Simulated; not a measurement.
# Si4Tm4Tb4, PBE: a self-consistent calculation at fixed positions

Program: an electronic-structure code (development build), plane waves with its own PAW datasets. The cell is a known structure type with other elements put in, then strained and with its atoms displaced. It was generated, and needn't be a real material.

## Input

Lengths are in Å, energies in eV and positions fractional. Keys for the starting density, mixing and convergence are left out.

```yaml
crystal:
  lattice:
    - [7.769877, 0.000854, 0.045267]
    - [0.000521, 4.771015, -0.024578]
    - [0.051197, -0.045587, 8.843511]
  atoms:
    - { symbol: Si, position: [0.268431, 0.232899, 0.373613] }
    - { symbol: Si, position: [0.255713, 0.746309, 0.893385] }
    - { symbol: Si, position: [0.78644, 0.260901, 0.120016] }
    - { symbol: Si, position: [0.738249, 0.745551, 0.614033] }
    - { symbol: Tm, position: [0.009605, 0.272014, 0.688096] }
    - { symbol: Tm, position: [0.481193, 0.747212, 0.202445] }
    - { symbol: Tm, position: [0.510598, 0.248576, 0.811103] }
    - { symbol: Tm, position: [0.977867, 0.73689, 0.317492] }
    - { symbol: Tb, position: [0.143339, 0.219842, 0.092581] }
    - { symbol: Tb, position: [0.336933, 0.721259, 0.562507] }
    - { symbol: Tb, position: [0.62901, 0.217971, 0.423783] }
    - { symbol: Tb, position: [0.846313, 0.713848, 0.91496] }
kpoints:
  mp_grid: { grid: [3, 4, 2], shift: [0.0, 0.0, 0.5] }
magnetization:
  spin_polarized: false
scf:
  occupations: { method: fermi_dirac }
  lower_state_search: "off"
hamiltonian:
  pseudopotentials: { kind: paw }
  xc: pbe
basis:
  ecutwfc: 420
```

## Result

- Free energy: -93949.1468 eV per cell, -7829.0956 eV per atom (its zero depends on the PAW datasets)
- Energy extrapolated to zero smearing: -93946.8715 eV per cell
- Valence electrons: 184
- k-points at the start of the run: 12
- Spin: not polarised

Electrons near each atom are the smooth valence density's integral over a sphere (radii in Å: Si 1.40, Tm 1.40, Tb 1.40). The spheres may overlap, only waves up to 11 Å⁻¹ are summed, and the values aren't ionic charges.

| Atom | Electrons |
|---|---|
| Si 1 | 3.33 |
| Si 2 | 3.15 |
| Si 3 | 3.20 |
| Si 4 | 3.20 |
| Tm 5 | 20.81 |
| Tm 6 | 20.84 |
| Tm 7 | 20.80 |
| Tm 8 | 20.82 |
| Tb 9 | 16.98 |
| Tb 10 | 16.93 |
| Tb 11 | 16.97 |
| Tb 12 | 16.94 |

Long-wave Fourier components of the smooth valence density, as its integral over the cell times exp(-iG·r), in electrons:

| h k l | d, Å | Re | Im |
|---|---|---|---|
| 0 0 1 | 8.843 | -4.48 | -2.86 |
| 1 0 0 | 7.769 | -0.36 | -1.09 |
| 1 0 1 | 5.870 | 2.41 | 3.52 |
| 1 0 -1 | 5.803 | 8.66 | 0.37 |
| 0 1 0 | 4.771 | -4.71 | 0.05 |
| 0 0 2 | 4.421 | -22.3 | 4.38 |
| 0 1 -1 | 4.217 | -35.2 | 3.68 |
| 0 1 1 | 4.181 | 36.3 | -8.53 |
| 1 1 0 | 4.066 | -5.27 | 0.22 |
| 1 -1 0 | 4.065 | -4.14 | -2.01 |
| 2 0 0 | 3.885 | 47.4 | 3.81 |
| 1 0 2 | 3.862 | -33.3 | -7.38 |
| 1 0 -2 | 3.824 | 32.6 | 4.52 |
| 1 -1 1 | 3.714 | 33.0 | -7.86 |

This state isn't known to be the ground state.
